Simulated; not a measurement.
# Ni5Th, PBEsol with spin-orbit coupling: a self-consistent calculation at fixed positions

Program: an electronic-structure code (development build), plane waves with its own PAW datasets. The cell is a known structure type with other elements put in, then strained and with its atoms displaced. It was generated, and needn't be a real material.

## Input

Lengths are in Å, energies in eV and positions fractional. Keys for the starting density, mixing and convergence are left out.

```yaml
crystal:
  lattice:
    - [4.988463, -0.02463, 0.021554]
    - [-2.515561, 4.301604, -0.0186]
    - [0.017602, -0.007377, 4.092033]
  atoms:
    - { symbol: Ni, position: [0.341284, 0.643356, 0.996863] }
    - { symbol: Ni, position: [0.692459, 0.328095, 0.007289] }
    - { symbol: Th, position: [0.016455, 0.017867, 0.997867] }
    - { symbol: Ni, position: [0.509712, 0.971419, 0.510385] }
    - { symbol: Ni, position: [0.487692, 0.507478, 0.520443] }
    - { symbol: Ni, position: [0.994782, 0.463364, 0.496501] }
kpoints:
  mp_grid: { grid: [4, 4, 5], shift: [0.5, 0.0, 0.5] }
magnetization:
  noncollinear: true
  spin_orbit: true
scf:
  occupations: { method: fermi_dirac }
hamiltonian:
  pseudopotentials: { kind: paw_fr }
  xc: pbesol
basis:
  ecutwfc: 420
```

## Result

- Free energy: -42156.0683 eV per cell, -7026.0114 eV per atom (its zero depends on the PAW datasets)
- Energy extrapolated to zero smearing: -42155.9454 eV per cell
- Valence electrons: 102
- k-points at the start of the run: 40
- Spin: spinor wavefunctions, with every site's spin moment under 0.01 μB

Electrons near each atom are the smooth valence density's integral over a sphere (radii in Å: Ni 1.38, Th 1.40). The spheres may overlap, only waves up to 11 Å⁻¹ are summed, and the values aren't ionic charges.

| Atom | Electrons |
|---|---|
| Ni 1 | 17.95 |
| Ni 2 | 17.81 |
| Th 3 | 8.58 |
| Ni 4 | 17.88 |
| Ni 5 | 17.89 |
| Ni 6 | 17.88 |

Long-wave Fourier components of the smooth valence density, as the integral over the cell of the density times exp(-iG·r), in electrons:

| h k l | d, Å | Re | Im |
|---|---|---|---|
| 1 -1 0 | 4.331 | -23.6 | 11.8 |
| 1 0 0 | 4.294 | -22.8 | 1.06 |
| 0 1 0 | 4.289 | -25.8 | -2.36 |
| 0 0 1 | 4.092 | -8.84 | 2.32 |
| 1 -1 1 | 2.988 | 2.52 | -3.34 |
| 1 0 1 | 2.970 | 5.86 | -2.13 |
| 0 1 -1 | 2.966 | 3.28 | -1.32 |
| 1 -1 -1 | 2.961 | 4.63 | -6.39 |
| 0 1 1 | 2.955 | 1.13 | -2.11 |
| 1 0 -1 | 2.954 | 4.00 | 3.45 |
| 2 -1 0 | 2.494 | 13.3 | -11.6 |
| 1 -2 0 | 2.491 | 13.7 | -8.79 |
| 1 1 0 | 2.470 | 14.8 | -5.14 |
| 2 -2 0 | 2.165 | 22.0 | -2.36 |

This state isn't known to be the ground state.
